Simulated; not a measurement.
# Sb2Te4Sn, a composed functional: a self-consistent calculation at fixed positions

Program: an electronic-structure code (development build), plane waves with its own PAW datasets. The cell matches entry 1541874 of the Crystallography Open Database, at 1.040 times its volume per atom.

## Input

Lengths are in Å, energies in eV and positions fractional. Keys for the starting density, mixing and convergence are left out.

```yaml
crystal:
  lattice:
    - [2.18303186, 1.2603742, 14.08080875]
    - [-2.18303186, 1.2603742, 14.08080875]
    - [0.0, -2.52074841, 14.08080875]
  atoms:
    - { symbol: Sb, position: [0.432, 0.432, 0.432] }
    - { symbol: Sb, position: [0.568, 0.568, 0.568] }
    - { symbol: Te, position: [0.146, 0.146, 0.146] }
    - { symbol: Te, position: [0.854, 0.854, 0.854] }
    - { symbol: Sn, position: [0.0, 0.0, 0.0] }
    - { symbol: Te, position: [0.284, 0.284, 0.284] }
    - { symbol: Te, position: [0.716, 0.716, 0.716] }
kpoints:
  mp_grid: { grid: [5, 5, 5], shift: [0.0, 0.0, 0.0] }
magnetization:
  spin_polarized: false
scf:
  occupations: { method: fermi_dirac, width: 0.0333 }
  lower_state_search: "off"
hamiltonian:
  pseudopotentials: { kind: paw }
  xc: { exchange: pbe, correlation: pbe }
basis:
  ecutwfc: 420
```

## Result

- Free energy: -46913.2607 eV per cell, -6701.8944 eV per atom (its zero depends on the PAW datasets)
- Energy extrapolated to zero smearing: -46913.2590 eV per cell
- Valence electrons: 108
- k-points at the start of the run: 19
- Spin: not polarised

Electrons near each atom are the smooth valence density's integral over a sphere (radii in Å: Sb 1.40, Te 1.40, Sn 1.40). The spheres may overlap, only waves up to 11 Å⁻¹ are summed, and the values aren't ionic charges.

| Atom | Electrons |
|---|---|
| Sb 1 | 12.83 |
| Sb 2 | 12.83 |
| Te 3 | 14.01 |
| Te 4 | 14.01 |
| Sn 5 | 11.99 |
| Te 6 | 14.01 |
| Te 7 | 14.01 |

Long-wave Fourier components of the smooth valence density, as its integral over the cell times exp(-iG·r), in electrons:

| h k l | d, Å | Re | Im |
|---|---|---|---|
| 1 1 1 | 14.081 | -4.88 | 0.00 |
| 2 2 2 | 7.040 | 2.19 | 0.00 |
| 3 3 3 | 4.694 | -4.79 | 0.00 |
| 0 0 1 | 3.766 | -0.52 | 0.00 |
| 1 0 0 | 3.766 | -0.52 | 0.00 |
| 0 1 0 | 3.766 | -0.52 | 0.00 |
| 1 1 0 | 3.722 | -2.83 | 0.00 |
| 1 0 1 | 3.722 | -2.83 | 0.00 |
| 0 1 1 | 3.722 | -2.83 | 0.00 |
| 1 1 2 | 3.560 | 2.06 | 0.00 |
| 2 1 1 | 3.560 | 2.06 | 0.00 |
| 1 2 1 | 3.560 | 2.06 | 0.00 |
| 4 4 4 | 3.520 | -0.60 | 0.00 |
| 2 1 2 | 3.451 | -1.54 | 0.00 |

This state isn't known to be the ground state.
